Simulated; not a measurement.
# H, a composed functional: a self-consistent calculation at fixed positions

Program: an electronic-structure code (development build), plane waves with its own PAW datasets. The system is an isolated atom, molecule or cluster in a periodic box.

## Input

Lengths are in Å, energies in eV and positions fractional. Keys for the starting density, mixing and convergence are left out.

```yaml
crystal:
  lattice:
    - [11.959366, 0.0, 0.0]
    - [0.0, 10.934076, 0.0]
    - [0.0, 0.0, 9.2036]
  atoms:
    - { symbol: H, position: [0.545527, 0.091655, 0.361359] }
kpoints:
  mp_grid: { grid: [1, 1, 1], shift: [0.0, 0.0, 0.0] }
magnetization:
  spin_polarized: false
scf:
  occupations: { method: fermi_dirac, width: 0.0205 }
  lower_state_search: "off"
hamiltonian:
  pseudopotentials: { kind: paw }
  xc:
    exchange: { pbe: { weight: 1.0, kappa: 0.928, mu: 0.2366 } }
    correlation: lda
basis:
  ecutwfc: 420
```

## Result

- Free energy: -13.3353 eV per cell, -13.3353 eV per atom (its zero depends on the PAW datasets)
- Energy extrapolated to zero smearing: -13.3210 eV per cell
- Valence electrons: 1
- k-points at the start of the run: 1
- Spin: not polarised

Electrons near each atom are the smooth valence density's integral over a sphere (radii in Å: H 0.66). The spheres may overlap, only waves up to 11 Å⁻¹ are summed, and the values aren't ionic charges.

| Atom | Electrons |
|---|---|
| H 1 | 0.43 |

Long-wave Fourier components of the smooth valence density, as its integral over the cell times exp(-iG·r), in electrons:

| h k l | d, Å | Re | Im |
|---|---|---|---|
| 1 0 0 | 11.959 | -0.92 | 0.27 |
| 0 1 0 | 10.934 | 0.80 | -0.52 |
| 0 0 1 | 9.204 | -0.60 | -0.71 |
| 1 1 0 | 8.070 | -0.59 | 0.69 |
| 1 -1 0 | 8.070 | -0.87 | -0.26 |
| 1 0 1 | 7.294 | 0.74 | 0.49 |
| 1 0 -1 | 7.294 | 0.36 | -0.81 |
| 0 1 1 | 7.041 | -0.84 | -0.26 |
| 0 1 -1 | 7.041 | -0.11 | 0.87 |
| 1 1 1 | 6.068 | 0.84 | 0.01 |
| 1 1 -1 | 6.068 | -0.14 | -0.83 |
| 1 -1 1 | 6.068 | 0.34 | 0.78 |
| 1 -1 -1 | 6.068 | 0.71 | -0.46 |
| 2 0 0 | 5.980 | 0.71 | -0.46 |

This state isn't known to be the ground state.
